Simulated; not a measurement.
# PdCo3N, PBE +U with spin-orbit coupling: a self-consistent calculation at fixed positions

Program: an electronic-structure code (development build), plane waves with its own PAW datasets. The cell is a crystal's, with a point defect. It was generated, and needn't be a real material.

## Input

Lengths are in Å, energies in eV and positions fractional. Keys for the starting density, mixing and convergence are left out.

```yaml
crystal:
  lattice:
    - [3.780021, -0.015065, -0.053066]
    - [-0.015065, 3.876696, 0.001594]
    - [-0.053066, 0.001594, 3.777379]
  atoms:
    - { symbol: Pd, position: [0.937192, 0.982758, 0.011435], spin: 1, spin_axis: [0.99989, -0.00399, -0.01404] }
    - { symbol: Co, position: [0.046569, 0.489479, 0.467529], spin: 3, spin_axis: [0.99989, -0.00399, -0.01404] }
    - { symbol: Co, position: [0.490454, 0.958061, 0.470796], spin: 3, spin_axis: [0.99989, -0.00399, -0.01404] }
    - { symbol: Co, position: [0.535126, 0.515042, 0.991651], spin: 3, spin_axis: [0.99989, -0.00399, -0.01404] }
    - { symbol: "N", position: [0.529235, 0.467619, 0.58057] }
kpoints:
  mp_grid: { grid: [5, 5, 5], shift: [0.0, 0.5, 0.0] }
magnetization:
  noncollinear: true
  spin_orbit: true
scf:
  occupations: { method: methfessel_paxton, width: 0.0136 }
hamiltonian:
  pseudopotentials: { kind: paw_fr }
  xc: pbe
  hubbard:
    projectors: all-electron-ortho-atomic
    sites:
      - { species: Co, l: d, u_eff: 1.6 }
      - { species: Pd, l: d, u_eff: 1.82 }
basis:
  ecutwfc: 420
```

## Result

- Free energy: -22732.5589 eV per cell, -4546.5118 eV per atom (its zero depends on the PAW datasets)
- Energy extrapolated to zero smearing: -22732.5589 eV per cell
- Valence electrons: 74
- k-points at the start of the run: 125
- Spin: spinor wavefunctions
- Total spin moment of the cell: about (2.2, 1.5, 3.9) μB

Electrons near each atom are the smooth valence density's integral over a sphere (radii in Å: Pd 1.40, Co 1.39, N 1.02). The spheres may overlap, only waves up to 11 Å⁻¹ are summed, and the values aren't ionic charges. The spin moments are the program's own, under a smooth weight round each atom that overlaps its neighbours', so an atom can show some of a neighbour's spin and they needn't add up to the total.

| Atom | Electrons | Spin moment (x, y, z), μB |
|---|---|---|
| Pd 1 | 17.54 | 0.09, 0.06, 0.16 |
| Co 2 | 17.12 | 0.75, 0.50, 1.32 |
| Co 3 | 17.04 | 0.82, 0.50, 1.35 |
| Co 4 | 17.93 | 0.52, 0.37, 0.97 |
| N 5 | 5.36 | 0.22, 0.15, 0.39 |

Eigenvalues of the Hubbard occupation matrices (spin and orbital together):

- Pd 1 4d: 0.90 0.90 0.92 0.93 0.95 0.96 0.97 0.97 0.98 0.98
- Co 2 3d: 0.35 0.54 0.59 0.69 0.81 0.89 0.95 0.97 0.98 0.98
- Co 3 3d: 0.38 0.50 0.53 0.72 0.83 0.90 0.96 0.98 0.98 0.98
- Co 4 3d: 0.45 0.64 0.65 0.67 0.70 0.89 0.93 0.93 0.97 0.98

Long-wave Fourier components of the smooth valence density, as its integral over the cell times exp(-iG·r), in electrons:

| h k l | d, Å | Re | Im |
|---|---|---|---|
| 0 1 0 | 3.877 | -4.48 | 4.79 |
| 1 0 0 | 3.779 | -5.30 | 4.12 |
| 0 0 1 | 3.776 | -3.12 | -3.75 |
| 1 -1 0 | 2.717 | 2.09 | 6.99 |
| 1 0 -1 | 2.709 | 2.28 | 13.3 |
| 0 1 1 | 2.706 | 2.39 | -2.04 |
| 0 1 -1 | 2.704 | 0.93 | 3.10 |
| 1 1 0 | 2.695 | 0.81 | 0.43 |
| 1 0 1 | 2.634 | 0.25 | 7.20 |
| 1 -1 -1 | 2.227 | 34.3 | -8.69 |
| 1 1 -1 | 2.214 | 34.4 | -3.24 |
| 1 -1 1 | 2.184 | 37.4 | 1.11 |
| 1 1 1 | 2.174 | 34.5 | 6.68 |
| 0 2 0 | 1.938 | 35.1 | 6.50 |

This state isn't known to be the ground state.
